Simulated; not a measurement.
# NaO2Rh, r2SCAN: a self-consistent calculation at fixed positions

Program: an electronic-structure code (development build), plane waves with its own PAW datasets. The cell is strained, with displaced atoms. It was generated, and needn't be a real material.

## Input

Lengths are in Å, energies in eV and positions fractional. Keys for the starting density, mixing and convergence are left out.

```yaml
crystal:
  lattice:
    - [3.047835, 0.015334, 0.032039]
    - [-1.510638, 2.625951, -0.045029]
    - [0.04469, -1.811721, 5.082157]
  atoms:
    - { symbol: Na, position: [0.964442, 0.941336, 0.991895] }
    - { symbol: O, position: [0.294641, 0.468802, 0.717514] }
    - { symbol: O, position: [0.848091, 0.540413, 0.331814] }
    - { symbol: Rh, position: [0.490623, 0.983875, 0.484109] }
kpoints:
  mp_grid: { grid: [7, 7, 4], shift: [0.5, 0.0, 0.0] }
magnetization:
  spin_polarized: false
scf:
  occupations: { method: fermi_dirac }
  lower_state_search: "off"
hamiltonian:
  pseudopotentials: { kind: paw }
  xc: r2scan
basis:
  ecutwfc: 500
```

## Result

- Free energy: -9039.5847 eV per cell, -2259.8962 eV per atom (its zero depends on the PAW datasets)
- Energy extrapolated to zero smearing: -9039.5845 eV per cell
- Valence electrons: 38
- k-points at the start of the run: 99
- Spin: not polarised

Electrons near each atom are the smooth valence density's integral over a sphere (radii in Å: Na 1.40, O 0.95, Rh 1.40). The spheres may overlap, only waves up to 11 Å⁻¹ are summed, and the values aren't ionic charges.

| Atom | Electrons |
|---|---|
| Na 1 | 8.66 |
| O 2 | 5.75 |
| O 3 | 5.94 |
| Rh 4 | 17.26 |

Long-wave Fourier components of the smooth valence density, as the integral over the cell of the density times exp(-iG·r), in electrons:

| h k l | d, Å | Re | Im |
|---|---|---|---|
| 0 0 1 | 5.061 | -9.97 | -0.36 |
| 1 0 0 | 2.613 | -2.09 | 0.29 |
| 0 1 -1 | 2.604 | -2.39 | 2.09 |
| 1 -1 0 | 2.575 | -2.66 | -0.63 |
| 0 0 2 | 2.530 | 9.19 | 4.26 |
| 1 -1 1 | 2.504 | 8.76 | 4.05 |
| 1 0 -1 | 2.496 | 7.71 | 2.91 |
| 0 1 0 | 2.471 | 7.00 | 3.34 |
| 0 1 -2 | 2.186 | 18.8 | 2.40 |
| 1 0 1 | 2.180 | 17.8 | -0.61 |
| 1 -1 -1 | 2.130 | 18.5 | -3.72 |
| 1 -1 2 | 2.016 | 1.45 | -3.78 |
| 1 0 -2 | 1.989 | 1.69 | 1.14 |
| 0 1 1 | 1.968 | 1.51 | 0.24 |

This state isn't known to be the ground state.
